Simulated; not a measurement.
# Pt4Yb2, r2SCAN: a self-consistent calculation at fixed positions

Program: an electronic-structure code (development build), plane waves with its own PAW datasets. The cell is strained, with displaced atoms. It was generated, and needn't be a real material.

## Input

Lengths are in Å, energies in eV and positions fractional. Keys for the starting density, mixing and convergence are left out.

```yaml
crystal:
  lattice:
    - [0.015603, 3.711767, 3.720329]
    - [3.743003, 0.00563, 3.730302]
    - [3.742498, 3.721235, 0.006135]
  atoms:
    - { symbol: Pt, position: [0.658553, 0.541191, 0.659928] }
    - { symbol: Pt, position: [0.113474, 0.646087, 0.655607] }
    - { symbol: Pt, position: [0.582403, 0.579417, 0.204397] }
    - { symbol: Pt, position: [0.665144, 0.106819, 0.636729] }
    - { symbol: Yb, position: [0.94464, 0.061586, 0.013272] }
    - { symbol: Yb, position: [0.232501, 0.240113, 0.251177] }
kpoints:
  mp_grid: { grid: [4, 4, 4], shift: [0.0, 0.5, 0.5] }
magnetization:
  spin_polarized: false
scf:
  occupations: { method: fermi_dirac }
  lower_state_search: standard
hamiltonian:
  pseudopotentials: { kind: paw }
  xc: r2scan
basis:
  ecutwfc: 500
```

## Result

- Free energy: -77762.3293 eV per cell, -12960.3882 eV per atom (its zero depends on the PAW datasets)
- Energy extrapolated to zero smearing: -77762.1876 eV per cell
- Valence electrons: 120
- k-points at the start of the run: 32
- Spin: not polarised

Electrons near each atom are the smooth valence density's integral over a sphere (radii in Å: Pt 1.40, Yb 1.40). The spheres may overlap, only waves up to 11 Å⁻¹ are summed, and the values aren't ionic charges.

| Atom | Electrons |
|---|---|
| Pt 1 | 17.52 |
| Pt 2 | 17.43 |
| Pt 3 | 17.46 |
| Pt 4 | 17.61 |
| Yb 5 | 22.33 |
| Yb 6 | 22.23 |

Long-wave Fourier components of the smooth valence density, as the integral over the cell of the density times exp(-iG·r), in electrons:

| h k l | d, Å | Re | Im |
|---|---|---|---|
| 1 1 1 | 4.310 | -8.04 | 2.54 |
| 0 1 0 | 4.301 | -4.09 | -14.2 |
| 0 0 1 | 4.301 | -1.13 | -0.55 |
| 1 0 0 | 4.286 | 4.26 | 8.80 |
| 0 1 1 | 3.735 | -0.03 | -8.39 |
| 1 1 0 | 3.722 | 13.6 | -1.47 |
| 1 0 1 | 3.714 | -5.59 | 4.36 |
| 1 2 1 | 2.642 | 28.4 | -9.04 |
| 1 1 2 | 2.639 | 29.3 | -2.19 |
| 1 0 -1 | 2.631 | 31.4 | -2.62 |
| 0 1 -1 | 2.630 | 29.8 | -4.97 |
| 1 -1 0 | 2.628 | 24.5 | 5.77 |
| 2 1 1 | 2.628 | 27.8 | 9.08 |
| 1 2 2 | 2.255 | 28.7 | -28.5 |

This state isn't known to be the ground state.
